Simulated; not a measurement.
# Cu2O4Rb2, PBEsol: a self-consistent calculation at fixed positions

Program: an electronic-structure code (development build), plane waves with its own PAW datasets. The cell is strained, with displaced atoms. It was generated, and needn't be a real material.

## Input

Lengths are in Å, energies in eV and positions fractional. Keys for the starting density, mixing and convergence are left out.

```yaml
crystal:
  lattice:
    - [4.639335, -0.018746, 0.044124]
    - [2.343237, -5.822124, 0.012893]
    - [-0.050124, -0.008284, -5.263169]
  atoms:
    - { symbol: Cu, position: [0.995725, 0.998685, 0.746589] }
    - { symbol: Cu, position: [0.012305, 0.996397, 0.253686] }
    - { symbol: O, position: [0.090465, 0.776541, 0.997732] }
    - { symbol: O, position: [0.909068, 0.211265, 0.49328] }
    - { symbol: O, position: [0.901997, 0.206117, 0.035651] }
    - { symbol: O, position: [0.137795, 0.818778, 0.490224] }
    - { symbol: Rb, position: [0.331707, 0.38365, 0.72345] }
    - { symbol: Rb, position: [0.660294, 0.60797, 0.241582] }
kpoints:
  mp_grid: { grid: [4, 3, 4], shift: [0.0, 0.5, 0.5] }
magnetization:
  spin_polarized: false
scf:
  occupations: { method: fermi_dirac }
  lower_state_search: "off"
hamiltonian:
  pseudopotentials: { kind: paw }
  xc: pbesol
basis:
  ecutwfc: 420
```

## Result

- Free energy: -21851.6146 eV per cell, -2731.4518 eV per atom (its zero depends on the PAW datasets)
- Energy extrapolated to zero smearing: -21851.6080 eV per cell
- Valence electrons: 80
- k-points at the start of the run: 24
- Spin: not polarised

Electrons near each atom are the smooth valence density's integral over a sphere (radii in Å: Cu 1.40, O 0.95, Rb 1.40). The spheres may overlap, only waves up to 11 Å⁻¹ are summed, and the values aren't ionic charges.

| Atom | Electrons |
|---|---|
| Cu 1 | 20.01 |
| Cu 2 | 21.18 |
| O 3 | 5.61 |
| O 4 | 5.66 |
| O 5 | 5.70 |
| O 6 | 5.85 |
| Rb 7 | 7.51 |
| Rb 8 | 7.53 |

Long-wave Fourier components of the smooth valence density, as the integral over the cell of the density times exp(-iG·r), in electrons:

| h k l | d, Å | Re | Im |
|---|---|---|---|
| 0 1 0 | 5.813 | 30.2 | 0.04 |
| 0 0 1 | 5.262 | -1.59 | -1.82 |
| 1 1 0 | 4.320 | 47.3 | -2.03 |
| 1 0 0 | 4.296 | 43.1 | -1.93 |
| 0 1 1 | 3.908 | 4.85 | 1.15 |
| 0 1 -1 | 3.895 | -7.66 | 1.56 |
| 1 1 -1 | 3.367 | 9.77 | 3.22 |
| 1 0 -1 | 3.359 | -6.82 | 2.97 |
| 1 1 1 | 3.312 | -13.1 | -0.01 |
| 1 0 1 | 3.298 | 7.33 | 1.24 |
| 1 2 0 | 2.986 | 28.9 | 0.56 |
| 1 -1 0 | 2.962 | 29.6 | -0.90 |
| 0 2 0 | 2.906 | 14.8 | 1.37 |
| 0 0 2 | 2.631 | -17.7 | -2.27 |

This state isn't known to be the ground state.
